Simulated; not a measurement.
# Fe2Rb2Se4, PBE: a self-consistent calculation at fixed positions

Program: an electronic-structure code (development build), plane waves with its own PAW datasets. The cell is a known structure type with other elements put in, then strained and with its atoms displaced. It was generated, and needn't be a real material.

## Input

Lengths are in Å, energies in eV and positions fractional. Keys for the starting density, mixing and convergence are left out.

```yaml
crystal:
  lattice:
    - [3.771838, 6.114502, -0.012997]
    - [3.773536, -6.115547, 0.018053]
    - [2.124672, 0.013057, -5.263094]
  atoms:
    - { symbol: Fe, position: [0.008913, 0.99027, 0.761192] }
    - { symbol: Fe, position: [0.993189, 0.985527, 0.257207] }
    - { symbol: Rb, position: [0.372838, 0.657044, 0.764791] }
    - { symbol: Rb, position: [0.656111, 0.371376, 0.221709] }
    - { symbol: Se, position: [0.32412, 0.099155, 0.898814] }
    - { symbol: Se, position: [0.890518, 0.695651, 0.593914] }
    - { symbol: Se, position: [0.693829, 0.901697, 0.104542] }
    - { symbol: Se, position: [0.125146, 0.307695, 0.392052] }
kpoints:
  mp_grid: { grid: [3, 3, 4], shift: [0.5, 0.0, 0.5] }
magnetization:
  spin_polarized: false
scf:
  occupations: { method: fermi_dirac }
  lower_state_search: "off"
hamiltonian:
  pseudopotentials: { kind: paw }
  xc: pbe
basis:
  ecutwfc: 420
```

## Result

- Free energy: -37376.1962 eV per cell, -4672.0245 eV per atom (its zero depends on the PAW datasets)
- Energy extrapolated to zero smearing: -37376.0323 eV per cell
- Valence electrons: 114
- k-points at the start of the run: 18
- Spin: not polarised

Electrons near each atom are the smooth valence density's integral over a sphere (radii in Å: Fe 1.40, Rb 1.40, Se 1.40). The spheres may overlap, only waves up to 11 Å⁻¹ are summed, and the values aren't ionic charges.

| Atom | Electrons |
|---|---|
| Fe 1 | 15.64 |
| Fe 2 | 15.76 |
| Rb 3 | 7.45 |
| Rb 4 | 7.46 |
| Se 5 | 14.97 |
| Se 6 | 15.09 |
| Se 7 | 15.02 |
| Se 8 | 14.96 |

Long-wave Fourier components of the smooth valence density, as the integral over the cell of the density times exp(-iG·r), in electrons:

| h k l | d, Å | Re | Im |
|---|---|---|---|
| 1 -1 0 | 6.115 | 42.9 | -3.13 |
| 0 1 0 | 6.080 | 33.7 | 3.01 |
| 1 0 0 | 6.069 | 30.0 | 0.19 |
| 0 0 1 | 5.264 | 1.98 | -1.18 |
| 1 0 1 | 4.834 | -10.4 | -0.83 |
| 0 1 1 | 4.822 | 9.57 | -0.05 |
| 1 -1 1 | 4.000 | 15.5 | -1.86 |
| 1 -1 -1 | 3.980 | -22.3 | 1.78 |
| 1 1 1 | 3.600 | 4.97 | 0.29 |
| 1 -2 0 | 3.526 | 26.9 | -3.37 |
| 2 -1 0 | 3.519 | 31.3 | -2.30 |
| 1 1 0 | 3.499 | -7.14 | 2.40 |
| 0 1 -1 | 3.466 | 33.5 | -1.92 |
| 1 0 -1 | 3.457 | -34.5 | 2.45 |

This state isn't known to be the ground state. Spin polarisation was switched off, and a magnetic state may lie much lower.
